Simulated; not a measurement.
# Os3O6K6Cl12, r2SCAN: a self-consistent calculation at fixed positions

Program: an electronic-structure code (development build), plane waves with its own PAW datasets. The cell is a slab in vacuum. It was generated, and needn't be a real material.

## Input

Lengths are in Å, energies in eV and positions fractional. Keys for the starting density, mixing and convergence are left out.

```yaml
crystal:
  lattice:
    - [6.592095, 0.0, 0.0]
    - [-3.037301, -6.05618, 0.0]
    - [0.0, 0.0, 30.53796968]
  atoms:
    - { symbol: Os, position: [0.796438, 0.196812, 0.32373655] }
    - { symbol: Os, position: [0.44899, 0.635245, 0.49972792] }
    - { symbol: Os, position: [0.052533, 0.999423, 0.67597602] }
    - { symbol: O, position: [0.963485, 0.096008, 0.36037328] }
    - { symbol: O, position: [0.548433, 0.477334, 0.53934314] }
    - { symbol: O, position: [0.17433, 0.879495, 0.71244439] }
    - { symbol: O, position: [0.676, 0.314047, 0.28443387] }
    - { symbol: O, position: [0.291357, 0.727051, 0.45899832] }
    - { symbol: O, position: [0.906898, 0.130318, 0.63728542] }
    - { symbol: K, position: [0.447627, 0.528694, 0.36414151] }
    - { symbol: K, position: [0.060557, 0.934319, 0.54542477] }
    - { symbol: K, position: [0.684453, 0.335606, 0.72165799] }
    - { symbol: K, position: [0.162388, 0.848595, 0.27834202] }
    - { symbol: K, position: [0.763306, 0.262171, 0.4549222] }
    - { symbol: K, position: [0.392814, 0.64526, 0.63115728] }
    - { symbol: Cl, position: [0.946291, 0.538754, 0.36170811] }
    - { symbol: Cl, position: [0.551719, 0.910518, 0.53759344] }
    - { symbol: Cl, position: [0.194382, 0.328571, 0.71238858] }
    - { symbol: Cl, position: [0.121797, 0.334966, 0.28262557] }
    - { symbol: Cl, position: [0.729754, 0.730183, 0.45879647] }
    - { symbol: Cl, position: [0.336366, 0.121296, 0.63699892] }
    - { symbol: Cl, position: [0.662932, 0.869876, 0.27947779] }
    - { symbol: Cl, position: [0.286263, 0.277927, 0.45747373] }
    - { symbol: Cl, position: [0.880193, 0.668867, 0.63369765] }
    - { symbol: Cl, position: [0.486507, 0.062178, 0.36005143] }
    - { symbol: Cl, position: [0.09184, 0.469473, 0.54058867] }
    - { symbol: Cl, position: [0.72072, 0.853793, 0.71425269] }
kpoints:
  mp_grid: { grid: [3, 3, 1], shift: [0.5, 0.5, 0.0] }
magnetization:
  spin_polarized: false
scf:
  occupations: { method: fermi_dirac, width: 0.086 }
  lower_state_search: "off"
hamiltonian:
  pseudopotentials: { kind: paw }
  xc: r2scan
efield:
  axis: 3
  dipole_correction: true
basis:
  ecutwfc: 500
```

## Result

- Free energy: -59878.9318 eV per cell, -2217.7382 eV per atom (its zero depends on the PAW datasets)
- Energy extrapolated to zero smearing: -59878.9209 eV per cell
- Valence electrons: 222
- k-points at the start of the run: 5
- Spin: not polarised

Electrons near each atom are the smooth valence density's integral over a sphere (radii in Å: Os 1.40, O 0.95, K 1.40, Cl 1.28). The spheres may overlap, only waves up to 11 Å⁻¹ are summed, and the values aren't ionic charges.

| Atom | Electrons |
|---|---|
| Os 1 | 15.54 |
| Os 2 | 15.64 |
| Os 3 | 15.75 |
| O 4 | 5.52 |
| O 5 | 5.51 |
| O 6 | 5.64 |
| O 7 | 5.60 |
| O 8 | 5.52 |
| O 9 | 5.49 |
| K 10 | 7.80 |
| K 11 | 7.80 |
| K 12 | 7.78 |
| K 13 | 7.79 |
| K 14 | 7.79 |
| K 15 | 7.80 |
| Cl 16 | 6.27 |
| Cl 17 | 6.58 |
| Cl 18 | 6.33 |
| Cl 19 | 6.34 |
| Cl 20 | 6.51 |
| Cl 21 | 6.58 |
| Cl 22 | 6.25 |
| Cl 23 | 6.24 |
| Cl 24 | 6.27 |
| Cl 25 | 6.46 |
| Cl 26 | 6.26 |
| Cl 27 | 6.35 |

Long-wave Fourier components of the smooth valence density, as its integral over the cell times exp(-iG·r), in electrons:

| h k l | d, Å | Re | Im |
|---|---|---|---|
| 0 0 1 | 30.538 | -135 | -0.91 |
| 0 0 2 | 15.269 | -14.0 | -0.79 |
| 0 0 3 | 10.179 | 53.8 | 2.10 |
| 0 0 4 | 7.635 | 17.6 | -0.25 |
| 0 0 5 | 6.108 | -67.9 | -1.74 |
| 0 1 0 | 6.056 | 8.10 | -3.07 |
| 0 1 1 | 5.941 | -9.63 | 3.54 |
| 0 1 -1 | 5.941 | 18.8 | -16.3 |
| 1 0 0 | 5.893 | 3.37 | 3.33 |
| 1 0 1 | 5.786 | 24.0 | 11.1 |
| 1 0 -1 | 5.786 | -8.70 | -6.42 |
| 1 -1 0 | 5.685 | 10.6 | 19.8 |
| 0 1 2 | 5.630 | -7.70 | 10.3 |
| 0 1 -2 | 5.630 | -44.3 | 35.4 |

This state isn't known to be the ground state.
